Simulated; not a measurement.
# W2Al2B2, r2SCAN: a self-consistent calculation at fixed positions

Program: an electronic-structure code (development build), plane waves with its own PAW datasets. The cell matches entry 4343329 of the Crystallography Open Database, at 1.028 times its volume per atom.

## Input

Lengths are in Å, energies in eV and positions fractional. Keys for the starting density, mixing and convergence are left out.

```yaml
crystal:
  lattice:
    - [3.231279, 0.0, 0.0]
    - [1.61564, -7.017405, 0.0]
    - [0.0, 0.0, -3.130756]
  atoms:
    - { symbol: W, position: [0.91002, 0.17996, 0.75] }
    - { symbol: W, position: [0.08998, 0.82004, 0.25] }
    - { symbol: Al, position: [0.30058, 0.39884, 0.25] }
    - { symbol: Al, position: [0.69942, 0.60116, 0.75] }
    - { symbol: B, position: [0.4645, 0.071, 0.25] }
    - { symbol: B, position: [0.5355, 0.929, 0.75] }
kpoints:
  mp_grid: { grid: [6, 3, 6], shift: [0.0, 0.5, 0.5] }
magnetization:
  spin_polarized: false
scf:
  occupations: { method: fermi_dirac }
  lower_state_search: "off"
hamiltonian:
  pseudopotentials: { kind: paw }
  xc: r2scan
basis:
  ecutwfc: 500
```

## Result

- Free energy: -22190.4585 eV per cell, -3698.4097 eV per atom (its zero depends on the PAW datasets)
- Energy extrapolated to zero smearing: -22190.4368 eV per cell
- Valence electrons: 40
- k-points at the start of the run: 30
- Spin: not polarised

Electrons near each atom are the smooth valence density's integral over a sphere (radii in Å: W 1.40, Al 1.40, B 1.15). The spheres may overlap, only waves up to 11 Å⁻¹ are summed, and the values aren't ionic charges.

| Atom | Electrons |
|---|---|
| W 1 | 12.71 |
| W 2 | 12.71 |
| Al 3 | 2.54 |
| Al 4 | 2.54 |
| B 5 | 3.26 |
| B 6 | 3.26 |

Long-wave Fourier components of the smooth valence density, as its integral over the cell times exp(-iG·r), in electrons:

| h k l | d, Å | Re | Im |
|---|---|---|---|
| 0 1 0 | 7.017 | 11.5 | 0.00 |
| 0 2 0 | 3.509 | -8.40 | 0.00 |
| 1 0 0 | 3.149 | 9.88 | 0.00 |
| 1 1 0 | 3.149 | 9.88 | 0.00 |
| 0 1 1 | 2.859 | 11.0 | 0.00 |
| 0 1 -1 | 2.859 | -11.0 | 0.00 |
| 1 2 0 | 2.659 | -2.94 | 0.00 |
| 1 -1 0 | 2.659 | -2.94 | 0.00 |
| 0 3 0 | 2.339 | -9.50 | 0.00 |
| 0 2 1 | 2.336 | 6.67 | 0.00 |
| 0 2 -1 | 2.336 | -6.67 | 0.00 |
| 1 0 1 | 2.220 | -5.34 | 0.00 |
| 1 0 -1 | 2.220 | 5.34 | 0.00 |
| 1 1 1 | 2.220 | 5.34 | 0.00 |

This state isn't known to be the ground state.
